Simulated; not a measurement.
# ErSb3, a composed functional: a self-consistent calculation at fixed positions

Program: an electronic-structure code (development build), plane waves with its own PAW datasets. The cell is a known structure type with other elements put in, at an estimated volume. It was generated, and needn't be a real material.

## Input

Lengths are in Å, energies in eV and positions fractional. Keys for the starting density, mixing and convergence are left out.

```yaml
crystal:
  lattice:
    - [4.741991, 0.0, 0.0]
    - [0.0, 4.741991, 0.0]
    - [0.0, 0.0, 4.741991]
  atoms:
    - { symbol: Er, position: [0.0, 0.0, 0.0] }
    - { symbol: Sb, position: [0.0, 0.5, 0.5] }
    - { symbol: Sb, position: [0.5, 0.0, 0.5] }
    - { symbol: Sb, position: [0.5, 0.5, 0.0] }
kpoints:
  mp_grid: { grid: [2, 2, 2], shift: [0, 0, 0] }
magnetization:
  spin_polarized: false
scf:
  occupations: { method: fermi_dirac }
hamiltonian:
  pseudopotentials: { kind: paw }
  xc:
    exchange: pbe
    correlation: pbe
    exx: { coeff: 0.445, omega: 0.171 }
basis:
  ecutwfc: 420
```

## Result

The hybrid ran on the mesh above. Its free energy and density were then corrected to a 4×4×4 mesh, by adding the change that a PBE run showed between the two meshes.

- Free energy: -31561.6317 eV per cell, -7890.4079 eV per atom (its zero depends on the PAW datasets)
- Valence electrons: 67
- Spin: not polarised

Electrons near each atom are the smooth valence density's integral over a sphere (radii in Å: Er 1.40, Sb 1.40). The spheres may overlap, only waves up to 11 Å⁻¹ are summed, and the values aren't ionic charges.

| Atom | Electrons |
|---|---|
| Er 1 | 20.08 |
| Sb 2 | 13.01 |
| Sb 3 | 13.01 |
| Sb 4 | 13.03 |

Long-wave Fourier components of the smooth valence density, as its integral over the cell times exp(-iG·r), in electrons:

| h k l | d, Å | Re | Im |
|---|---|---|---|
| 0 0 1 | 4.742 | 6.41 | 0.00 |
| 0 1 0 | 4.742 | 6.44 | 0.00 |
| 1 0 0 | 4.742 | 6.44 | 0.00 |
| 0 1 1 | 3.353 | 5.86 | 0.00 |
| 0 1 -1 | 3.353 | 5.86 | 0.00 |
| 1 0 1 | 3.353 | 5.86 | 0.00 |
| 1 0 -1 | 3.353 | 5.86 | 0.00 |
| 1 1 0 | 3.353 | 5.97 | 0.00 |
| 1 -1 0 | 3.353 | 5.97 | 0.00 |
| 1 1 1 | 2.738 | 38.3 | 0.00 |
| 1 1 -1 | 2.738 | 38.3 | 0.00 |
| 1 -1 1 | 2.738 | 38.3 | 0.00 |
| 1 -1 -1 | 2.738 | 38.3 | 0.00 |
| 0 0 2 | 2.371 | 33.7 | 0.00 |

A later search on this cell and these settings reached a lower state, so the state above isn't the ground state.
